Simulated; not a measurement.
# S4Nb2Na2, a composed functional +U: a self-consistent calculation at fixed positions

Program: an electronic-structure code (development build), plane waves with its own PAW datasets. The cell is strained, with displaced atoms. It was generated, and needn't be a real material.

## Input

Lengths are in Å, energies in eV and positions fractional. Keys for the starting density, mixing and convergence are left out.

```yaml
crystal:
  lattice:
    - [1.614439, 2.828295, 0.006216]
    - [-1.70233, 2.87904, 0.004938]
    - [0.005514, 0.027781, 14.08318]
  atoms:
    - { symbol: S, position: [0.319146, 0.305986, 0.129736] }
    - { symbol: S, position: [0.667102, 0.646484, 0.656193] }
    - { symbol: S, position: [0.38138, 0.35656, 0.350082] }
    - { symbol: S, position: [0.645561, 0.680181, 0.837396] }
    - { symbol: Nb, position: [0.99633, 0.038097, 0.244898] }
    - { symbol: Nb, position: [0.97298, 0.062556, 0.750376] }
    - { symbol: Na, position: [0.030762, 0.014611, 0.996894] }
    - { symbol: Na, position: [0.025563, 0.981933, 0.51183] }
kpoints:
  mp_grid: { grid: [6, 6, 2], shift: [0.5, 0.0, 0.5] }
magnetization:
  spin_polarized: false
scf:
  occupations: { method: fermi_dirac, width: 0.0269 }
  lower_state_search: "off"
hamiltonian:
  pseudopotentials: { kind: paw }
  xc: { exchange: { pbe: 0.52, rpw86: 0.48 }, correlation: vwn5 }
  hubbard:
    projectors: all-electron-ortho-atomic
    sites: [{ species: Nb, l: d, u_eff: 2.15 }]
basis:
  ecutwfc: 420
```

## Result

- Free energy: -15942.9653 eV per cell, -1992.8707 eV per atom (its zero depends on the PAW datasets)
- Energy extrapolated to zero smearing: -15942.9651 eV per cell
- Valence electrons: 68
- k-points at the start of the run: 36
- Spin: not polarised

Electrons near each atom are the smooth valence density's integral over a sphere (radii in Å: S 1.32, Nb 1.40, Na 1.40). The spheres may overlap, only waves up to 11 Å⁻¹ are summed, and the values aren't ionic charges.

| Atom | Electrons |
|---|---|
| S 1 | 5.68 |
| S 2 | 5.98 |
| S 3 | 5.72 |
| S 4 | 6.05 |
| Nb 5 | 11.65 |
| Nb 6 | 12.31 |
| Na 7 | 8.42 |
| Na 8 | 8.34 |

Eigenvalues of the Hubbard occupation matrices (for one spin):

- Nb 5 4d: 0.32 0.36 0.43 0.47 0.56
- Nb 6 4d: 0.35 0.41 0.43 0.50 0.58

Long-wave Fourier components of the smooth valence density, as the integral over the cell of the density times exp(-iG·r), in electrons:

| h k l | d, Å | Re | Im |
|---|---|---|---|
| 0 0 1 | 14.083 | 0.83 | 1.68 |
| 0 0 2 | 7.042 | -12.5 | -2.01 |
| 0 0 3 | 4.694 | -0.07 | -0.90 |
| 0 0 4 | 3.521 | 18.9 | -2.55 |
| 0 1 0 | 2.906 | 20.5 | -3.96 |
| 1 1 0 | 2.853 | 21.4 | -5.32 |
| 0 1 1 | 2.846 | -5.07 | -1.71 |
| 0 1 -1 | 2.845 | 6.81 | -1.83 |
| 1 0 0 | 2.829 | 20.0 | -0.80 |
| 0 0 5 | 2.817 | 0.52 | 2.81 |
| 1 1 1 | 2.798 | 5.83 | -1.32 |
| 1 1 -1 | 2.794 | -8.14 | -2.07 |
| 1 0 1 | 2.775 | -6.57 | -0.38 |
| 1 0 -1 | 2.772 | 7.43 | -1.44 |

This state isn't known to be the ground state.
